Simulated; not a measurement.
# H8K2Ge2, a composed functional: a self-consistent calculation at fixed positions

Program: an electronic-structure code (development build), plane waves with its own PAW datasets. The cell is a known structure type with other elements put in, at an estimated volume. It was generated, and needn't be a real material.

## Input

Lengths are in Å, energies in eV and positions fractional. Keys for the starting density, mixing and convergence are left out.

```yaml
crystal:
  lattice:
    - [3.792819, 3.486934, 0.0]
    - [3.792819, -3.486934, 0.0]
    - [0.0, 0.0, -7.609072]
  atoms:
    - { symbol: H, position: [0.1744, 0.1998, 0.75] }
    - { symbol: H, position: [0.8256, 0.8002, 0.25] }
    - { symbol: H, position: [0.1998, 0.1744, 0.25] }
    - { symbol: H, position: [0.8002, 0.8256, 0.75] }
    - { symbol: H, position: [0.6911, 0.3089, 0.572] }
    - { symbol: H, position: [0.3089, 0.6911, 0.072] }
    - { symbol: H, position: [0.3089, 0.6911, 0.428] }
    - { symbol: H, position: [0.6911, 0.3089, 0.928] }
    - { symbol: K, position: [0.3534, 0.6466, 0.75] }
    - { symbol: K, position: [0.6466, 0.3534, 0.25] }
    - { symbol: Ge, position: [0.839, 0.161, 0.75] }
    - { symbol: Ge, position: [0.161, 0.839, 0.25] }
kpoints:
  mp_grid: { grid: [4, 4, 3], shift: [0.0, 0.0, 0.0] }
magnetization:
  spin_polarized: false
scf:
  occupations: { method: fermi_dirac }
  lower_state_search: "off"
hamiltonian:
  pseudopotentials: { kind: paw }
  xc: { exchange: r2scan, correlation: pbesol }
basis:
  ecutwfc: 500
```

## Result

- Free energy: -11834.7378 eV per cell, -986.2281 eV per atom (its zero depends on the PAW datasets)
- Energy extrapolated to zero smearing: -11834.6717 eV per cell
- Valence electrons: 54
- k-points at the start of the run: 14
- Spin: not polarised

Electrons near each atom are the smooth valence density's integral over a sphere (radii in Å: H 0.66, K 1.40, Ge 1.40). The spheres may overlap, only waves up to 11 Å⁻¹ are summed, and the values aren't ionic charges.

| Atom | Electrons |
|---|---|
| H 1 | 0.63 |
| H 2 | 0.63 |
| H 3 | 0.63 |
| H 4 | 0.63 |
| H 5 | 0.64 |
| H 6 | 0.64 |
| H 7 | 0.64 |
| H 8 | 0.64 |
| K 9 | 7.85 |
| K 10 | 7.85 |
| Ge 11 | 13.00 |
| Ge 12 | 13.00 |

Long-wave Fourier components of the smooth valence density, as its integral over the cell times exp(-iG·r), in electrons:

| h k l | d, Å | Re | Im |
|---|---|---|---|
| 0 1 0 | 5.134 | 4.20 | 0.00 |
| 1 0 0 | 5.134 | 4.20 | 0.00 |
| 0 1 1 | 4.256 | 10.4 | 0.00 |
| 0 1 -1 | 4.256 | -10.4 | 0.00 |
| 1 0 1 | 4.256 | -10.4 | 0.00 |
| 1 0 -1 | 4.256 | 10.4 | 0.00 |
| 0 0 2 | 3.804 | -35.0 | 0.00 |
| 1 1 0 | 3.793 | 34.4 | 0.00 |
| 1 -1 0 | 3.487 | -11.3 | 0.00 |
| 1 -1 1 | 3.170 | -27.6 | 0.00 |
| 1 -1 -1 | 3.170 | 27.6 | 0.00 |
| 0 1 2 | 3.057 | -5.95 | 0.00 |
| 0 1 -2 | 3.057 | -5.95 | 0.00 |
| 1 0 2 | 3.057 | -5.95 | 0.00 |

This state isn't known to be the ground state.
